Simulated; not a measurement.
# O8Re2Bi2, PBE: a self-consistent calculation at fixed positions

Program: an electronic-structure code (development build), plane waves with its own PAW datasets. The cell is disordered. It was generated, and needn't be a real material.

## Input

Lengths are in Å, energies in eV and positions fractional. Keys for the starting density, mixing and convergence are left out.

```yaml
crystal:
  lattice:
    - [5.086724, 0.361982, -1.12197]
    - [0.349119, 5.622273, -0.21653]
    - [0.432901, -0.922831, 5.671718]
  atoms:
    - { symbol: O, position: [0.760574, 0.820796, 0.875001] }
    - { symbol: O, position: [0.327603, 0.318925, 0.223676] }
    - { symbol: O, position: [0.217115, 0.000707, 0.907202] }
    - { symbol: O, position: [0.990814, 0.457438, 0.29199] }
    - { symbol: Re, position: [0.647587, 0.497478, 0.555805] }
    - { symbol: Re, position: [0.229886, 0.792127, 0.2663] }
    - { symbol: Bi, position: [0.698125, 0.009416, 0.273479] }
    - { symbol: Bi, position: [0.200974, 0.415001, 0.817954] }
    - { symbol: O, position: [0.010881, 0.756949, 0.61642] }
    - { symbol: O, position: [0.629284, 0.432954, 0.06792] }
    - { symbol: O, position: [0.913772, 0.095213, 0.685472] }
    - { symbol: O, position: [0.451702, 0.918652, 0.676117] }
kpoints:
  mp_grid: { grid: [4, 4, 3], shift: [0.5, 0.5, 0.0] }
magnetization:
  spin_polarized: false
scf:
  occupations: { method: fermi_dirac }
  lower_state_search: "off"
hamiltonian:
  pseudopotentials: { kind: paw }
  xc: pbe
basis:
  ecutwfc: 420
```

## Result

- Free energy: -51036.7835 eV per cell, -4253.0653 eV per atom (its zero depends on the PAW datasets)
- Energy extrapolated to zero smearing: -51036.5794 eV per cell
- Valence electrons: 108
- k-points at the start of the run: 24
- Spin: not polarised

Electrons near each atom are the smooth valence density's integral over a sphere (radii in Å: O 0.95, Re 1.40, Bi 1.40). The spheres may overlap, only waves up to 11 Å⁻¹ are summed, and the values aren't ionic charges.

| Atom | Electrons |
|---|---|
| O 1 | 5.37 |
| O 2 | 5.39 |
| O 3 | 5.33 |
| O 4 | 5.33 |
| Re 5 | 13.04 |
| Re 6 | 13.08 |
| Bi 7 | 12.72 |
| Bi 8 | 12.62 |
| O 9 | 5.36 |
| O 10 | 5.33 |
| O 11 | 5.37 |
| O 12 | 5.31 |

Long-wave Fourier components of the smooth valence density, as its integral over the cell times exp(-iG·r), in electrons:

| h k l | d, Å | Re | Im |
|---|---|---|---|
| 0 0 1 | 5.609 | -5.26 | -1.44 |
| 0 1 0 | 5.497 | -2.57 | 6.09 |
| 1 0 0 | 5.130 | -0.35 | -1.84 |
| 0 1 -1 | 4.324 | 1.46 | -1.97 |
| 1 0 -1 | 4.049 | -0.36 | -15.5 |
| 1 1 0 | 3.980 | 2.20 | 5.78 |
| 1 1 -1 | 3.658 | -14.4 | 10.3 |
| 0 1 1 | 3.620 | 3.72 | -7.68 |
| 1 0 1 | 3.568 | 0.64 | -4.28 |
| 1 -1 0 | 3.557 | -0.29 | 0.06 |
| 1 -1 1 | 3.040 | 3.54 | 17.5 |
| 1 -1 -1 | 2.969 | 7.48 | -10.4 |
| 1 1 1 | 2.947 | 0.05 | -2.26 |
| 0 0 2 | 2.804 | -21.2 | -0.59 |

This state isn't known to be the ground state.
